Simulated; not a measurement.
# MgAlF5ZnI2, a composed functional: a self-consistent calculation at fixed positions

Program: an electronic-structure code (development build), plane waves with its own PAW datasets. The cell is a stack of two films. It was generated, and needn't be a real material.

## Input

Lengths are in Å, energies in eV and positions fractional. Keys for the starting density, mixing and convergence are left out.

```yaml
crystal:
  lattice:
    - [3.891014, -0.031579, -0.113409]
    - [-0.060147, 7.128436, -0.233041]
    - [-0.21394, -0.230811, 7.401133]
  atoms:
    - { symbol: Mg, position: [0.91677, 0.200262, 0.089937] }
    - { symbol: Al, position: [0.852797, 0.702508, 0.073934] }
    - { symbol: F, position: [0.939666, 0.486203, 0.061271] }
    - { symbol: F, position: [0.918527, 0.941864, 0.093994] }
    - { symbol: F, position: [0.393828, 0.702423, 0.055712] }
    - { symbol: F, position: [0.900916, 0.717178, 0.282801] }
    - { symbol: F, position: [0.400246, 0.204458, 0.233096] }
    - { symbol: Zn, position: [0.229718, 0.704676, 0.516645] }
    - { symbol: I, position: [0.739908, 0.515919, 0.766064] }
    - { symbol: I, position: [0.230825, 0.028904, 0.795289] }
kpoints:
  mp_grid: { grid: [5, 3, 3], shift: [0.0, 0.5, 0.5] }
magnetization:
  spin_polarized: false
scf:
  occupations: { method: fermi_dirac, width: 0.0338 }
  lower_state_search: "off"
hamiltonian:
  pseudopotentials: { kind: paw }
  xc: { exchange: rpbe, correlation: pbe }
basis:
  ecutwfc: 420
```

## Result

- Free energy: -24892.4783 eV per cell, -2489.2478 eV per atom (its zero depends on the PAW datasets)
- Energy extrapolated to zero smearing: -24892.4782 eV per cell
- Valence electrons: 94
- k-points at the start of the run: 23
- Spin: not polarised

Electrons near each atom are the smooth valence density's integral over a sphere (radii in Å: Mg 1.40, Al 1.40, F 0.96, Zn 1.40, I 1.40). The spheres may overlap, only waves up to 11 Å⁻¹ are summed, and the values aren't ionic charges.

| Atom | Electrons |
|---|---|
| Mg 1 | 9.28 |
| Al 2 | 6.39 |
| F 3 | 6.90 |
| F 4 | 6.86 |
| F 5 | 6.80 |
| F 6 | 6.87 |
| F 7 | 6.68 |
| Zn 8 | 10.71 |
| I 9 | 15.14 |
| I 10 | 15.15 |

Long-wave Fourier components of the smooth valence density, as its integral over the cell times exp(-iG·r), in electrons:

| h k l | d, Å | Re | Im |
|---|---|---|---|
| 0 0 1 | 7.380 | 22.1 | 3.49 |
| 0 1 0 | 7.117 | -2.73 | 11.0 |
| 0 1 -1 | 5.297 | 5.43 | -7.47 |
| 0 1 1 | 4.965 | 4.32 | -13.2 |
| 1 0 0 | 3.886 | 15.1 | -3.32 |
| 0 0 2 | 3.690 | -9.32 | -13.4 |
| 0 2 0 | 3.558 | 2.77 | -20.2 |
| 1 0 -1 | 3.525 | 4.65 | 16.5 |
| 1 -1 0 | 3.438 | -2.14 | -20.1 |
| 1 1 0 | 3.383 | 6.16 | -17.3 |
| 0 1 -2 | 3.366 | -2.41 | 9.49 |
| 1 0 1 | 3.358 | 12.1 | 4.13 |
| 0 2 -1 | 3.289 | 10.7 | -29.4 |
| 0 1 2 | 3.193 | -5.31 | 12.3 |

This state isn't known to be the ground state.
